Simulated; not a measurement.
# Co2B2Y2P2Ni2, PBE: a self-consistent calculation at fixed positions

Program: an electronic-structure code (development build), plane waves with its own PAW datasets. The cell is a stack of two films. It was generated, and needn't be a real material.

## Input

Lengths are in Å, energies in eV and positions fractional. Keys for the starting density, mixing and convergence are left out.

```yaml
crystal:
  lattice:
    - [3.822379, 0.040603, -0.003564]
    - [0.040603, 3.810367, -0.025214]
    - [-0.009935, -0.070274, 10.614504]
  atoms:
    - { symbol: Co, position: [0.833714, 0.24899, 0.057147] }
    - { symbol: Co, position: [0.281622, 0.797287, 0.060886] }
    - { symbol: B, position: [0.766115, 0.73767, 0.363358] }
    - { symbol: B, position: [0.747392, 0.781913, 0.163998] }
    - { symbol: "Y", position: [0.265225, 0.249577, 0.28268] }
    - { symbol: P, position: [0.909718, 0.309255, 0.780937] }
    - { symbol: P, position: [0.911423, 0.288565, 0.521118] }
    - { symbol: Ni, position: [0.424832, 0.312111, 0.886377] }
    - { symbol: Ni, position: [0.915432, 0.772766, 0.870393] }
    - { symbol: "Y", position: [0.436555, 0.801974, 0.660649] }
kpoints:
  mp_grid: { grid: [5, 5, 2], shift: [0.0, 0.0, 0.0] }
magnetization:
  spin_polarized: false
scf:
  occupations: { method: fermi_dirac }
  lower_state_search: "off"
hamiltonian:
  pseudopotentials: { kind: paw }
  xc: pbe
basis:
  ecutwfc: 420
```

## Result

- Free energy: -31454.2437 eV per cell, -3145.4244 eV per atom (its zero depends on the PAW datasets)
- Energy extrapolated to zero smearing: -31454.0608 eV per cell
- Valence electrons: 108
- k-points at the start of the run: 26
- Spin: not polarised

Electrons near each atom are the smooth valence density's integral over a sphere (radii in Å: Co 1.39, B 1.15, Y 1.40, P 1.39, Ni 1.38). The spheres may overlap, only waves up to 11 Å⁻¹ are summed, and the values aren't ionic charges.

| Atom | Electrons |
|---|---|
| Co 1 | 16.65 |
| Co 2 | 16.69 |
| B 3 | 2.34 |
| B 4 | 2.63 |
| Y 5 | 8.87 |
| P 6 | 5.37 |
| P 7 | 4.33 |
| Ni 8 | 17.94 |
| Ni 9 | 18.16 |
| Y 10 | 8.88 |

Long-wave Fourier components of the smooth valence density, as its integral over the cell times exp(-iG·r), in electrons:

| h k l | d, Å | Re | Im |
|---|---|---|---|
| 0 0 1 | 10.614 | 44.6 | 11.5 |
| 0 0 2 | 5.307 | 11.4 | 8.26 |
| 1 0 0 | 3.822 | 1.67 | -3.62 |
| 0 1 0 | 3.809 | 1.38 | -1.41 |
| 0 1 -1 | 3.601 | 8.16 | 2.02 |
| 1 0 -1 | 3.598 | 8.89 | 2.92 |
| 1 0 1 | 3.594 | -0.62 | -2.89 |
| 0 1 1 | 3.571 | -6.89 | -4.29 |
| 0 0 3 | 3.538 | -1.29 | 0.95 |
| 0 1 -2 | 3.114 | -4.56 | 6.26 |
| 1 0 -2 | 3.104 | 5.33 | 1.14 |
| 1 0 2 | 3.099 | 1.14 | 4.85 |
| 0 1 2 | 3.075 | 6.90 | -9.68 |
| 1 1 0 | 2.727 | 9.10 | 6.62 |

This state isn't known to be the ground state.
